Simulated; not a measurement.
# Tb3Ga, PBE: a self-consistent calculation at fixed positions

Program: an electronic-structure code (development build), plane waves with its own PAW datasets. The cell is a known structure type with other elements put in, then strained and with its atoms displaced. It was generated, and needn't be a real material.

## Input

Lengths are in Å, energies in eV and positions fractional. Keys for the starting density, mixing and convergence are left out.

```yaml
crystal:
  lattice:
    - [5.388068, 0.048669, -0.139068]
    - [0.048669, 5.544096, -0.019751]
    - [-0.139068, -0.019751, 5.246857]
  atoms:
    - { symbol: Tb, position: [0.952004, 0.487801, 0.444495] }
    - { symbol: Tb, position: [0.458013, 0.013053, 0.483903] }
    - { symbol: Tb, position: [0.487116, 0.495306, 0.037323] }
    - { symbol: Ga, position: [0.952776, 0.962487, 0.930709] }
kpoints:
  mp_grid: { grid: [4, 3, 4], shift: [0.0, 0.0, 0.5] }
magnetization:
  spin_polarized: false
scf:
  occupations: { method: fermi_dirac }
  lower_state_search: "off"
hamiltonian:
  pseudopotentials: { kind: paw }
  xc: pbe
basis:
  ecutwfc: 420
```

## Result

- Free energy: -33598.8152 eV per cell, -8399.7038 eV per atom (its zero depends on the PAW datasets)
- Energy extrapolated to zero smearing: -33597.5175 eV per cell
- Valence electrons: 70
- k-points at the start of the run: 24
- Spin: not polarised

Electrons near each atom are the smooth valence density's integral over a sphere (radii in Å: Tb 1.40, Ga 1.40). The spheres may overlap, only waves up to 11 Å⁻¹ are summed, and the values aren't ionic charges.

| Atom | Electrons |
|---|---|
| Tb 1 | 16.79 |
| Tb 2 | 16.75 |
| Tb 3 | 16.80 |
| Ga 4 | 11.64 |

Long-wave Fourier components of the smooth valence density, as its integral over the cell times exp(-iG·r), in electrons:

| h k l | d, Å | Re | Im |
|---|---|---|---|
| 0 1 0 | 5.543 | -4.74 | -0.30 |
| 1 0 0 | 5.382 | -4.96 | 2.68 |
| 0 0 1 | 5.241 | -4.76 | -5.81 |
| 1 1 0 | 3.896 | -3.65 | -0.79 |
| 1 0 -1 | 3.857 | -2.94 | -2.82 |
| 1 -1 0 | 3.828 | -2.17 | -6.32 |
| 0 1 -1 | 3.821 | -3.28 | -6.77 |
| 0 1 1 | 3.796 | -6.41 | 14.4 |
| 1 0 1 | 3.661 | -3.71 | 5.46 |
| 1 1 -1 | 3.192 | 45.0 | 6.34 |
| 1 -1 -1 | 3.140 | 43.7 | 1.44 |
| 1 1 1 | 3.065 | 37.0 | 17.2 |
| 1 -1 1 | 3.045 | 39.9 | 13.6 |
| 0 2 0 | 2.772 | 40.4 | 4.46 |

This state isn't known to be the ground state.
